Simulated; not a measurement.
# Pb2O6Rb4, revPBE: a self-consistent calculation at fixed positions

Program: an electronic-structure code (development build), plane waves with its own PAW datasets. The cell is strained, with displaced atoms. It was generated, and needn't be a real material.

## Input

Lengths are in Å, energies in eV and positions fractional. Keys for the starting density, mixing and convergence are left out.

```yaml
crystal:
  lattice:
    - [5.530718, 3.846966, -0.007731]
    - [5.518031, -3.828619, 0.012564]
    - [-0.002681, 0.016279, -6.108148]
  atoms:
    - { symbol: Pb, position: [0.089038, 0.936437, 0.737445] }
    - { symbol: Pb, position: [0.905828, 0.102745, 0.277122] }
    - { symbol: O, position: [0.136563, 0.133886, 0.986432] }
    - { symbol: O, position: [0.885408, 0.877621, 0.502669] }
    - { symbol: O, position: [0.840366, 0.850015, 0.984141] }
    - { symbol: O, position: [0.13113, 0.158593, 0.491388] }
    - { symbol: O, position: [0.379112, 0.607218, 0.807136] }
    - { symbol: O, position: [0.615225, 0.377505, 0.297817] }
    - { symbol: Rb, position: [0.485934, 0.20547, 0.735372] }
    - { symbol: Rb, position: [0.514864, 0.813513, 0.257987] }
    - { symbol: Rb, position: [0.790421, 0.532995, 0.759758] }
    - { symbol: Rb, position: [0.158496, 0.49804, 0.215022] }
kpoints:
  mp_grid: { grid: [3, 3, 3], shift: [0.5, 0.0, 0.0] }
magnetization:
  spin_polarized: false
scf:
  occupations: { method: methfessel_paxton, width: 0.0437 }
  lower_state_search: "off"
hamiltonian:
  pseudopotentials: { kind: paw }
  xc: revpbe
basis:
  ecutwfc: 420
```

## Result

- Free energy: -40332.9596 eV per cell, -3361.0800 eV per atom (its zero depends on the PAW datasets)
- Energy extrapolated to zero smearing: -40332.9596 eV per cell
- Valence electrons: 100
- k-points at the start of the run: 14
- Spin: not polarised

Electrons near each atom are the smooth valence density's integral over a sphere (radii in Å: Pb 1.40, O 0.95, Rb 1.40). The spheres may overlap, only waves up to 11 Å⁻¹ are summed, and the values aren't ionic charges.

| Atom | Electrons |
|---|---|
| Pb 1 | 12.08 |
| Pb 2 | 12.11 |
| O 3 | 5.55 |
| O 4 | 5.63 |
| O 5 | 5.48 |
| O 6 | 5.60 |
| O 7 | 5.46 |
| O 8 | 5.49 |
| Rb 9 | 7.50 |
| Rb 10 | 7.48 |
| Rb 11 | 7.51 |
| Rb 12 | 7.49 |

Long-wave Fourier components of the smooth valence density, as its integral over the cell times exp(-iG·r), in electrons:

| h k l | d, Å | Re | Im |
|---|---|---|---|
| 1 0 0 | 6.314 | 17.4 | 1.20 |
| 0 1 0 | 6.294 | 16.3 | -2.21 |
| 0 0 1 | 6.108 | -1.46 | 1.06 |
| 1 1 0 | 5.524 | 17.2 | -1.79 |
| 1 0 1 | 4.398 | 5.89 | -3.53 |
| 0 1 -1 | 4.394 | 2.74 | 3.72 |
| 1 0 -1 | 4.381 | -9.59 | -1.99 |
| 0 1 1 | 4.373 | -11.4 | 5.40 |
| 1 1 -1 | 4.099 | -4.13 | -0.56 |
| 1 1 1 | 4.095 | -4.50 | 1.28 |
| 1 -1 0 | 3.838 | 24.1 | 1.01 |
| 2 1 0 | 3.325 | 0.33 | -1.00 |
| 1 2 0 | 3.316 | 2.73 | -4.41 |
| 1 -1 1 | 3.257 | 21.1 | 8.41 |

This state isn't known to be the ground state.
